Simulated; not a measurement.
# F12Br2Au2, a composed functional: a self-consistent calculation at fixed positions

Program: an electronic-structure code (development build), plane waves with its own PAW datasets. The cell is strained, with displaced atoms. It was generated, and needn't be a real material.

## Input

Lengths are in Å, energies in eV and positions fractional. Keys for the starting density, mixing and convergence are left out.

```yaml
crystal:
  lattice:
    - [5.301548, -0.001237, 0.002398]
    - [-0.001332, 5.719368, 0.000389]
    - [-1.686899, 0.000967, 8.39345]
  atoms:
    - { symbol: F, position: [0.321306, 0.042941, 0.305382] }
    - { symbol: F, position: [0.643586, 0.574948, 0.690815] }
    - { symbol: F, position: [0.799413, 0.880318, 0.410188] }
    - { symbol: F, position: [0.190037, 0.407615, 0.582274] }
    - { symbol: F, position: [0.718003, 0.46546, 0.388008] }
    - { symbol: F, position: [0.247497, 0.946548, 0.620793] }
    - { symbol: F, position: [0.305015, 0.012842, 0.973864] }
    - { symbol: F, position: [0.704781, 0.486435, 0.058763] }
    - { symbol: F, position: [0.18372, 0.415132, 0.916425] }
    - { symbol: F, position: [0.817009, 0.915576, 0.075685] }
    - { symbol: Br, position: [0.455409, 0.25515, 0.687867] }
    - { symbol: Br, position: [0.521021, 0.726866, 0.321156] }
    - { symbol: Au, position: [0.242526, 0.244243, 0.079532] }
    - { symbol: Au, position: [0.742103, 0.761166, 0.898339] }
    - { symbol: F, position: [0.249765, 0.538524, 0.211097] }
    - { symbol: F, position: [0.780271, 0.031158, 0.776786] }
kpoints:
  mp_grid: { grid: [4, 3, 2], shift: [0.5, 0.0, 0.0] }
magnetization:
  spin_polarized: false
scf:
  occupations: { method: fermi_dirac }
  lower_state_search: "off"
hamiltonian:
  pseudopotentials: { kind: paw }
  xc: { exchange: r2scan, correlation: pbe }
basis:
  ecutwfc: 500
```

## Result

- Free energy: -41602.4964 eV per cell, -2600.1560 eV per atom (its zero depends on the PAW datasets)
- Energy extrapolated to zero smearing: -41602.4956 eV per cell
- Valence electrons: 136
- k-points at the start of the run: 12
- Spin: not polarised

Electrons near each atom are the smooth valence density's integral over a sphere (radii in Å: F 0.96, Br 1.40, Au 1.40). The spheres may overlap, only waves up to 11 Å⁻¹ are summed, and the values aren't ionic charges.

| Atom | Electrons |
|---|---|
| F 1 | 6.67 |
| F 2 | 6.68 |
| F 3 | 6.74 |
| F 4 | 6.69 |
| F 5 | 6.68 |
| F 6 | 6.55 |
| F 7 | 6.97 |
| F 8 | 6.64 |
| F 9 | 6.95 |
| F 10 | 6.86 |
| Br 11 | 6.29 |
| Br 12 | 6.85 |
| Au 13 | 19.20 |
| Au 14 | 18.40 |
| F 15 | 6.79 |
| F 16 | 6.75 |

Long-wave Fourier components of the smooth valence density, as its integral over the cell times exp(-iG·r), in electrons:

| h k l | d, Å | Re | Im |
|---|---|---|---|
| 0 0 1 | 8.394 | 25.7 | 1.04 |
| 0 1 0 | 5.719 | 0.53 | 2.02 |
| 1 0 0 | 5.198 | -10.5 | -1.35 |
| 1 0 -1 | 4.869 | 17.8 | -2.19 |
| 0 1 1 | 4.727 | -2.41 | -0.69 |
| 0 1 -1 | 4.726 | 7.59 | -6.84 |
| 0 0 2 | 4.197 | 10.4 | -0.71 |
| 1 0 1 | 4.075 | -9.00 | -0.62 |
| 1 -1 0 | 3.848 | 41.8 | -0.07 |
| 1 1 0 | 3.846 | -35.9 | -3.99 |
| 1 -1 -1 | 3.708 | 22.2 | 1.70 |
| 1 1 -1 | 3.706 | -18.5 | 5.14 |
| 1 0 -2 | 3.633 | 38.5 | -1.67 |
| 0 1 2 | 3.384 | -21.5 | 1.53 |

This state isn't known to be the ground state.
